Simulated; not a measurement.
# Tl2Bi2S4, r2SCAN: a self-consistent calculation at fixed positions

Program: an electronic-structure code (development build), plane waves with its own PAW datasets. The cell is strained, with displaced atoms. It was generated, and needn't be a real material.

## Input

Lengths are in Å, energies in eV and positions fractional. Keys for the starting density, mixing and convergence are left out.

```yaml
crystal:
  lattice:
    - [6.508427, 3.784041, -0.155251]
    - [-2.140529, 3.733904, 0.14589]
    - [-0.281951, -2.352798, 7.189215]
  atoms:
    - { symbol: Tl, position: [0.251061, 0.760279, 0.507554] }
    - { symbol: Tl, position: [0.750951, 0.238119, 0.517712] }
    - { symbol: Bi, position: [0.987178, 0.997397, 0.996115] }
    - { symbol: Bi, position: [0.49948, 0.500948, 0.984965] }
    - { symbol: S, position: [0.123792, 0.363736, 0.75178] }
    - { symbol: S, position: [0.626088, 0.903122, 0.797573] }
    - { symbol: S, position: [0.377895, 0.115429, 0.221104] }
    - { symbol: S, position: [0.873313, 0.560083, 0.204411] }
kpoints:
  mp_grid: { grid: [3, 4, 3], shift: [0.5, 0.5, 0.5] }
magnetization:
  spin_polarized: false
scf:
  occupations: { method: fermi_dirac }
  lower_state_search: "off"
hamiltonian:
  pseudopotentials: { kind: paw }
  xc: r2scan
basis:
  ecutwfc: 500
```

## Result

- Free energy: -51365.8106 eV per cell, -6420.7263 eV per atom (its zero depends on the PAW datasets)
- Energy extrapolated to zero smearing: -51365.8101 eV per cell
- Valence electrons: 80
- k-points at the start of the run: 18
- Spin: not polarised

Electrons near each atom are the smooth valence density's integral over a sphere (radii in Å: Tl 1.40, Bi 1.40, S 1.32). The spheres may overlap, only waves up to 11 Å⁻¹ are summed, and the values aren't ionic charges.

| Atom | Electrons |
|---|---|
| Tl 1 | 11.16 |
| Tl 2 | 11.15 |
| Bi 3 | 12.52 |
| Bi 4 | 12.53 |
| S 5 | 5.18 |
| S 6 | 5.26 |
| S 7 | 5.14 |
| S 8 | 5.18 |

Long-wave Fourier components of the smooth valence density, as the integral over the cell of the density times exp(-iG·r), in electrons:

| h k l | d, Å | Re | Im |
|---|---|---|---|
| 1 0 0 | 7.359 | -0.12 | 1.09 |
| 0 0 1 | 7.218 | 7.33 | 3.37 |
| 1 0 -1 | 5.805 | -0.04 | 2.75 |
| 1 0 1 | 4.681 | -1.08 | 1.78 |
| 0 1 0 | 4.198 | 1.20 | -1.71 |
| 0 1 -1 | 4.041 | -0.96 | 0.22 |
| 1 -1 0 | 3.714 | 0.06 | 1.11 |
| 2 0 0 | 3.679 | 2.04 | 1.73 |
| 1 1 -1 | 3.665 | 1.41 | -1.45 |
| 0 0 2 | 3.609 | 22.1 | -1.47 |
| 2 0 -1 | 3.602 | 21.2 | 2.12 |
| 1 1 0 | 3.582 | 21.2 | -0.33 |
| 1 0 -2 | 3.552 | -0.23 | 4.08 |
| 1 -1 1 | 3.431 | 20.4 | 0.96 |

This state isn't known to be the ground state.
